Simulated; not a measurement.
# Ge2Ba2Ga2H2SnNiMn, PBE: a self-consistent calculation at fixed positions

Program: an electronic-structure code (development build), plane waves with its own PAW datasets. The cell is a stack of two films. It was generated, and needn't be a real material.

## Input

Lengths are in Å, energies in eV and positions fractional. Keys for the starting density, mixing and convergence are left out.

```yaml
crystal:
  lattice:
    - [4.311607, -0.022488, 0.019314]
    - [2.175279, -3.769595, 0.04043]
    - [0.063108, -0.116108, 14.131073]
  atoms:
    - { symbol: Ge, position: [0.443793, 0.144397, 0.082133] }
    - { symbol: Ge, position: [0.417359, 0.156346, 0.444] }
    - { symbol: Ba, position: [0.087984, 0.849504, 0.286993] }
    - { symbol: Ba, position: [0.133843, 0.808289, 0.651329] }
    - { symbol: Ga, position: [0.760334, 0.514707, 0.12126] }
    - { symbol: Ga, position: [0.774716, 0.471785, 0.493941] }
    - { symbol: H, position: [0.779999, 0.45339, 0.241371] }
    - { symbol: H, position: [0.742647, 0.492983, 0.611245] }
    - { symbol: Sn, position: [0.049672, 0.071457, 0.799656] }
    - { symbol: Ni, position: [0.399027, 0.431196, 0.860606] }
    - { symbol: Mn, position: [0.737369, 0.768389, 0.932055] }
kpoints:
  mp_grid: { grid: [5, 5, 2], shift: [0.5, 0.0, 0.5] }
magnetization:
  spin_polarized: false
scf:
  occupations: { method: fermi_dirac }
  lower_state_search: "off"
hamiltonian:
  pseudopotentials: { kind: paw }
  xc: pbe
basis:
  ecutwfc: 420
```

## Result

- Free energy: -43845.8257 eV per cell, -3985.9842 eV per atom (its zero depends on the PAW datasets)
- Energy extrapolated to zero smearing: -43845.6371 eV per cell
- Valence electrons: 123
- k-points at the start of the run: 25
- Spin: not polarised

Electrons near each atom are the smooth valence density's integral over a sphere (radii in Å: Ge 1.40, Ba 1.40, Ga 1.40, H 0.66, Sn 1.40, Ni 1.38, Mn 1.40). The spheres may overlap, only waves up to 11 Å⁻¹ are summed, and the values aren't ionic charges.

| Atom | Electrons |
|---|---|
| Ge 1 | 12.92 |
| Ge 2 | 12.96 |
| Ba 3 | 7.40 |
| Ba 4 | 7.70 |
| Ga 5 | 12.18 |
| Ga 6 | 12.17 |
| H 7 | 0.69 |
| H 8 | 0.70 |
| Sn 9 | 12.65 |
| Ni 10 | 17.51 |
| Mn 11 | 14.06 |

Long-wave Fourier components of the smooth valence density, as its integral over the cell times exp(-iG·r), in electrons:

| h k l | d, Å | Re | Im |
|---|---|---|---|
| 0 0 1 | 14.129 | 16.1 | 10.0 |
| 0 0 2 | 7.065 | 14.5 | 15.8 |
| 0 0 3 | 4.710 | -32.6 | -10.1 |
| 0 1 0 | 3.758 | -7.84 | -9.21 |
| 1 1 0 | 3.756 | -8.59 | -0.75 |
| 1 0 0 | 3.723 | -13.8 | 6.21 |
| 0 1 1 | 3.646 | -5.83 | 4.52 |
| 1 1 1 | 3.645 | -14.1 | 24.6 |
| 0 1 -1 | 3.617 | -0.07 | 6.09 |
| 1 1 -1 | 3.616 | -0.97 | -6.37 |
| 1 0 -1 | 3.601 | -18.4 | -0.21 |
| 1 0 1 | 3.600 | -0.35 | 10.3 |
| 0 0 4 | 3.532 | -16.3 | -2.09 |
| 0 1 2 | 3.340 | -5.99 | -4.36 |

This state isn't known to be the ground state.
